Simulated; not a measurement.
# Cr2Si2Tb2, a composed functional: a self-consistent calculation at fixed positions

Program: an electronic-structure code (development build), plane waves with its own PAW datasets. The cell is a known structure type with other elements put in, at an estimated volume. It was generated, and needn't be a real material.

## Input

Lengths are in Å, energies in eV and positions fractional. Keys for the starting density, mixing and convergence are left out.

```yaml
crystal:
  lattice:
    - [3.99531183, 0.0, 0.0]
    - [0.0, 3.99531183, 0.0]
    - [0.0, 0.0, 7.51960467]
  atoms:
    - { symbol: Cr, position: [0.75, 0.25, 0.0] }
    - { symbol: Cr, position: [0.25, 0.75, 0.0] }
    - { symbol: Si, position: [0.25, 0.25, 0.2324] }
    - { symbol: Si, position: [0.75, 0.75, 0.7676] }
    - { symbol: Tb, position: [0.25, 0.25, 0.6519] }
    - { symbol: Tb, position: [0.75, 0.75, 0.3481] }
kpoints:
  mp_grid: { grid: [5, 5, 3], shift: [0.5, 0.5, 0.5] }
magnetization:
  spin_polarized: false
scf:
  occupations: { method: gaussian, width: 0.0193 }
hamiltonian:
  pseudopotentials: { kind: paw }
  xc: { exchange: r2scan, correlation: pbesol }
basis:
  ecutwfc: 500
```

## Result

- Free energy: -27981.5563 eV per cell, -4663.5927 eV per atom (its zero depends on the PAW datasets)
- Energy extrapolated to zero smearing: -27981.5551 eV per cell
- Valence electrons: 74
- k-points at the start of the run: 38 (the crystal's symmetry wasn't imposed)
- Spin: not polarised

Electrons near each atom are the smooth valence density's integral over a sphere (radii in Å: Cr 1.40, Si 1.40, Tb 1.40). The spheres may overlap, only waves up to 11 Å⁻¹ are summed, and the values aren't ionic charges.

| Atom | Electrons |
|---|---|
| Cr 1 | 13.18 |
| Cr 2 | 13.18 |
| Si 3 | 3.47 |
| Si 4 | 3.47 |
| Tb 5 | 16.79 |
| Tb 6 | 16.79 |

Long-wave Fourier components of the smooth valence density, as its integral over the cell times exp(-iG·r), in electrons:

| h k l | d, Å | Re | Im |
|---|---|---|---|
| 0 0 1 | 7.520 | 6.91 | 0.00 |
| 0 0 2 | 3.760 | 8.63 | 0.00 |
| 0 1 1 | 3.528 | 17.8 | 0.00 |
| 0 1 -1 | 3.528 | -17.8 | 0.00 |
| 1 0 1 | 3.528 | 17.8 | 0.00 |
| 1 0 -1 | 3.528 | -17.8 | 0.00 |
| 1 1 0 | 2.825 | -5.92 | 0.00 |
| 1 -1 0 | 2.825 | 5.92 | 0.00 |
| 0 1 2 | 2.738 | -20.5 | 0.00 |
| 0 1 -2 | 2.738 | 20.5 | 0.00 |
| 1 0 2 | 2.738 | -20.5 | 0.00 |
| 1 0 -2 | 2.738 | 20.5 | 0.00 |
| 1 1 1 | 2.645 | 29.0 | 0.00 |
| 1 1 -1 | 2.645 | 28.9 | 0.00 |

This state isn't known to be the ground state.
